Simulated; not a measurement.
# Y2S6Ag2Ba2, PBE: a self-consistent calculation at fixed positions

Program: an electronic-structure code (development build), plane waves with its own PAW datasets. The cell is a known structure type with other elements put in, then strained and with its atoms displaced. It was generated, and needn't be a real material.

## Input

Lengths are in Å, energies in eV and positions fractional. Keys for the starting density, mixing and convergence are left out.

```yaml
crystal:
  lattice:
    - [4.079029, 0.000275, 0.019013]
    - [2.039059, -6.808542, 0.012017]
    - [-0.047704, 0.003807, -10.298199]
  atoms:
    - { symbol: "Y", position: [0.959363, 0.002168, 0.010415] }
    - { symbol: "Y", position: [0.98197, 0.987282, 0.503621] }
    - { symbol: S, position: [0.632299, 0.72283, 0.952775] }
    - { symbol: S, position: [0.364964, 0.300271, 0.447207] }
    - { symbol: S, position: [0.371041, 0.261637, 0.047966] }
    - { symbol: S, position: [0.625478, 0.729464, 0.547972] }
    - { symbol: Ag, position: [0.528887, 0.942375, 0.760581] }
    - { symbol: Ag, position: [0.454221, 0.064904, 0.257963] }
    - { symbol: S, position: [0.058632, 0.848038, 0.263235] }
    - { symbol: S, position: [0.89573, 0.16843, 0.762158] }
    - { symbol: Ba, position: [0.233362, 0.488961, 0.737746] }
    - { symbol: Ba, position: [0.763517, 0.495278, 0.242415] }
kpoints:
  mp_grid: { grid: [5, 3, 2], shift: [0.5, 0.0, 0.0] }
magnetization:
  spin_polarized: false
scf:
  occupations: { method: fermi_dirac }
  lower_state_search: "off"
hamiltonian:
  pseudopotentials: { kind: paw }
  xc: pbe
basis:
  ecutwfc: 420
```

## Result

- Free energy: -40209.3697 eV per cell, -3350.7808 eV per atom (its zero depends on the PAW datasets)
- Energy extrapolated to zero smearing: -40209.3697 eV per cell
- Valence electrons: 116
- k-points at the start of the run: 16
- Spin: not polarised

Electrons near each atom are the smooth valence density's integral over a sphere (radii in Å: Y 1.40, S 1.32, Ag 1.40, Ba 1.40). The spheres may overlap, only waves up to 11 Å⁻¹ are summed, and the values aren't ionic charges.

| Atom | Electrons |
|---|---|
| Y 1 | 8.85 |
| Y 2 | 8.81 |
| S 3 | 5.35 |
| S 4 | 5.32 |
| S 5 | 5.39 |
| S 6 | 5.36 |
| Ag 7 | 18.17 |
| Ag 8 | 18.21 |
| S 9 | 5.47 |
| S 10 | 5.43 |
| Ba 11 | 7.37 |
| Ba 12 | 7.36 |

Long-wave Fourier components of the smooth valence density, as its integral over the cell times exp(-iG·r), in electrons:

| h k l | d, Å | Re | Im |
|---|---|---|---|
| 0 0 1 | 10.298 | 0.05 | -0.64 |
| 0 1 0 | 6.809 | 36.9 | -1.06 |
| 0 1 -1 | 5.681 | 11.3 | -0.63 |
| 0 1 1 | 5.678 | -8.54 | -1.26 |
| 0 0 2 | 5.149 | -23.2 | 2.45 |
| 0 1 -2 | 4.108 | -9.58 | -1.18 |
| 0 1 2 | 4.105 | -9.71 | 5.46 |
| 1 0 0 | 3.908 | -18.4 | 1.85 |
| 1 1 0 | 3.907 | -19.8 | 2.69 |
| 1 1 -1 | 3.664 | -2.75 | -0.84 |
| 1 0 -1 | 3.664 | 3.36 | 3.25 |
| 1 0 1 | 3.643 | -4.40 | 1.34 |
| 1 1 1 | 3.642 | 1.11 | -1.53 |
| 0 0 3 | 3.433 | 0.01 | -0.84 |

This state isn't known to be the ground state.
